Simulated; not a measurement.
# Er2K4, PBE: a self-consistent calculation at fixed positions

Program: an electronic-structure code (development build), plane waves with its own PAW datasets. The cell is a known structure type with other elements put in, at an estimated volume. It was generated, and needn't be a real material.

## Input

Lengths are in Å, energies in eV and positions fractional. Keys for the starting density, mixing and convergence are left out.

```yaml
crystal:
  lattice:
    - [0.0, 4.607503, 4.607503]
    - [4.607503, 0.0, 4.607503]
    - [4.607503, 4.607503, 0.0]
  atoms:
    - { symbol: Er, position: [0.0, 0.0, 0.0] }
    - { symbol: Er, position: [0.25, 0.25, 0.25] }
    - { symbol: K, position: [0.625, 0.625, 0.625] }
    - { symbol: K, position: [0.125, 0.625, 0.625] }
    - { symbol: K, position: [0.625, 0.625, 0.125] }
    - { symbol: K, position: [0.625, 0.125, 0.625] }
kpoints:
  mp_grid: { grid: [4, 4, 4], shift: [0.0, 0.0, 0.0] }
magnetization:
  spin_polarized: false
scf:
  occupations: { method: gaussian, width: 0.0114 }
  lower_state_search: "off"
hamiltonian:
  pseudopotentials: { kind: paw }
  xc: pbe
basis:
  ecutwfc: 420
```

## Result

- Free energy: -30317.4852 eV per cell, -5052.9142 eV per atom (its zero depends on the PAW datasets)
- Energy extrapolated to zero smearing: -30317.4764 eV per cell
- Valence electrons: 80
- k-points at the start of the run: 8
- Spin: not polarised

Electrons near each atom are the smooth valence density's integral over a sphere (radii in Å: Er 1.40, K 1.40). The spheres may overlap, only waves up to 11 Å⁻¹ are summed, and the values aren't ionic charges.

| Atom | Electrons |
|---|---|
| Er 1 | 19.99 |
| Er 2 | 19.99 |
| K 3 | 7.96 |
| K 4 | 7.96 |
| K 5 | 7.96 |
| K 6 | 7.96 |

Long-wave Fourier components of the smooth valence density, as its integral over the cell times exp(-iG·r), in electrons:

| h k l | d, Å | Re | Im |
|---|---|---|---|
| 0 0 1 | 5.320 | 8.74 | -8.74 |
| 0 1 0 | 5.320 | 8.74 | -8.74 |
| 1 0 0 | 5.320 | 8.74 | -8.74 |
| 1 1 1 | 5.320 | 8.74 | 8.74 |
| 0 1 -1 | 3.258 | 30.5 | 0.00 |
| 1 0 -1 | 3.258 | 30.5 | 0.00 |
| 1 1 2 | 3.258 | 30.5 | 0.00 |
| 1 -1 0 | 3.258 | 30.5 | 0.00 |
| 1 2 1 | 3.258 | 30.5 | 0.00 |
| 2 1 1 | 3.258 | 30.5 | 0.00 |
| 0 1 2 | 2.778 | 20.5 | 20.5 |
| 0 2 1 | 2.778 | 20.5 | 20.5 |
| 1 0 2 | 2.778 | 20.5 | 20.5 |
| 1 1 -1 | 2.778 | 20.5 | -20.5 |

This state isn't known to be the ground state.
